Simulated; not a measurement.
# SmPd2Ga2, r2SCAN: a self-consistent calculation at fixed positions

Program: an electronic-structure code (development build), plane waves with its own PAW datasets. The cell matches entry 4312427 of the Crystallography Open Database, at 1.014 times its volume per atom.

## Input

Lengths are in Å, energies in eV and positions fractional. Keys for the starting density, mixing and convergence are left out.

```yaml
crystal:
  lattice:
    - [-2.1183416, 2.1183416, 5.23130411]
    - [2.1183416, -2.1183416, 5.23130411]
    - [2.1183416, 2.1183416, -5.23130411]
  atoms:
    - { symbol: Sm, position: [0.0, 0.0, 0.0], spin: 5.0 }
    - { symbol: Pd, position: [0.75, 0.25, 0.5], spin: 1.0 }
    - { symbol: Pd, position: [0.25, 0.75, 0.5], spin: 1.0 }
    - { symbol: Ga, position: [0.3814, 0.3814, 0.0] }
    - { symbol: Ga, position: [0.6186, 0.6186, 0.0] }
kpoints:
  mp_grid: { grid: [5, 5, 6], shift: [0.5, 0.5, 0.0] }
magnetization:
  spin_polarized: true
scf:
  occupations: { method: fermi_dirac }
hamiltonian:
  pseudopotentials: { kind: paw }
  xc: r2scan
basis:
  ecutwfc: 500
```

## Result

- Free energy: -29814.2362 eV per cell, -5962.8472 eV per atom (its zero depends on the PAW datasets)
- Energy extrapolated to zero smearing: -29814.1569 eV per cell
- Valence electrons: 78
- k-points at the start of the run: 76 (the crystal's symmetry wasn't imposed)
- Spin: collinear
- Total spin moment of the cell: about 6.0 μB

Electrons near each atom are the smooth valence density's integral over a sphere (radii in Å: Sm 1.40, Pd 1.40, Ga 1.40). The spheres may overlap, only waves up to 11 Å⁻¹ are summed, and the values aren't ionic charges. The spin moments are the program's own, from other spheres that don't overlap.

| Atom | Electrons | Spin moment, μB |
|---|---|---|
| Sm 1 | 13.66 | 5.62 |
| Pd 2 | 17.46 | 0.03 |
| Pd 3 | 17.46 | 0.03 |
| Ga 4 | 12.37 | 0.01 |
| Ga 5 | 12.37 | 0.01 |

Long-wave Fourier components of the smooth valence density, as its integral over the cell times exp(-iG·r), in electrons:

| h k l | d, Å | Re | Im |
|---|---|---|---|
| 1 1 -1 | 5.231 | -16.5 | 0.00 |
| 0 1 0 | 3.927 | -4.41 | 0.00 |
| 0 1 -1 | 3.927 | -4.41 | 0.00 |
| 1 0 0 | 3.927 | -4.41 | 0.00 |
| 1 0 -1 | 3.927 | -4.41 | 0.00 |
| 0 0 1 | 2.996 | 3.52 | 0.00 |
| 1 -1 0 | 2.996 | 3.52 | 0.00 |
| 1 2 -2 | 2.693 | 18.3 | 0.00 |
| 1 2 -1 | 2.693 | 18.3 | 0.00 |
| 2 1 -2 | 2.693 | 18.3 | 0.00 |
| 2 1 -1 | 2.693 | 18.3 | 0.00 |
| 2 2 -2 | 2.616 | 11.5 | 0.00 |
| 0 2 -1 | 2.600 | 29.3 | 0.00 |
| 1 1 0 | 2.600 | 29.3 | 0.00 |

This state isn't known to be the ground state. An open f shell has many self-consistent states, and a run often ends in a higher one.
